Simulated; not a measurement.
# Mg2Ba2Si2, r2SCAN: a self-consistent calculation at fixed positions

Program: an electronic-structure code (development build), plane waves with its own PAW datasets. The cell is strained, with displaced atoms. It was generated, and needn't be a real material.

## Input

Lengths are in Å, energies in eV and positions fractional. Keys for the starting density, mixing and convergence are left out.

```yaml
crystal:
  lattice:
    - [4.6649, -0.067485, -0.029073]
    - [-0.067485, 4.687111, 0.049359]
    - [-0.049632, 0.084263, 7.992393]
  atoms:
    - { symbol: Mg, position: [0.039215, 0.019192, 0.006275] }
    - { symbol: Mg, position: [0.498432, 0.501778, 0.969736] }
    - { symbol: Ba, position: [0.49318, 0.04202, 0.610271] }
    - { symbol: Ba, position: [0.905032, 0.47033, 0.341511] }
    - { symbol: Si, position: [0.546128, 0.005656, 0.22752] }
    - { symbol: Si, position: [0.968325, 0.482964, 0.791602] }
kpoints:
  mp_grid: { grid: [4, 4, 3], shift: [0.0, 0.5, 0.5] }
magnetization:
  spin_polarized: false
scf:
  occupations: { method: cold, width: 0.1098 }
  lower_state_search: "off"
hamiltonian:
  pseudopotentials: { kind: paw }
  xc: r2scan
basis:
  ecutwfc: 500
```

## Result

- Free energy: -17061.4298 eV per cell, -2843.5716 eV per atom (its zero depends on the PAW datasets)
- Energy extrapolated to zero smearing: -17061.4298 eV per cell
- Valence electrons: 48
- k-points at the start of the run: 24
- Spin: not polarised

Electrons near each atom are the smooth valence density's integral over a sphere (radii in Å: Mg 1.40, Ba 1.40, Si 1.40). The spheres may overlap, only waves up to 11 Å⁻¹ are summed, and the values aren't ionic charges.

| Atom | Electrons |
|---|---|
| Mg 1 | 8.83 |
| Mg 2 | 8.87 |
| Ba 3 | 7.40 |
| Ba 4 | 7.45 |
| Si 5 | 3.23 |
| Si 6 | 3.16 |

Long-wave Fourier components of the smooth valence density, as the integral over the cell of the density times exp(-iG·r), in electrons:

| h k l | d, Å | Re | Im |
|---|---|---|---|
| 0 0 1 | 7.991 | 9.01 | -0.38 |
| 0 1 0 | 4.685 | -0.16 | -4.00 |
| 1 0 0 | 4.663 | -1.22 | 2.29 |
| 0 1 1 | 4.079 | -1.12 | 2.16 |
| 1 0 -1 | 4.049 | -0.97 | 1.41 |
| 1 0 1 | 4.007 | 4.54 | -7.85 |
| 0 1 -1 | 4.005 | -1.43 | -0.91 |
| 0 0 2 | 3.995 | 10.0 | 2.48 |
| 1 -1 0 | 3.353 | 4.08 | -3.37 |
| 1 1 0 | 3.259 | 4.97 | -4.44 |
| 1 -1 -1 | 3.118 | 18.5 | -0.78 |
| 0 1 2 | 3.072 | 1.98 | -11.1 |
| 1 -1 1 | 3.067 | 18.0 | 2.54 |
| 1 0 -2 | 3.052 | 0.69 | -6.88 |

This state isn't known to be the ground state.
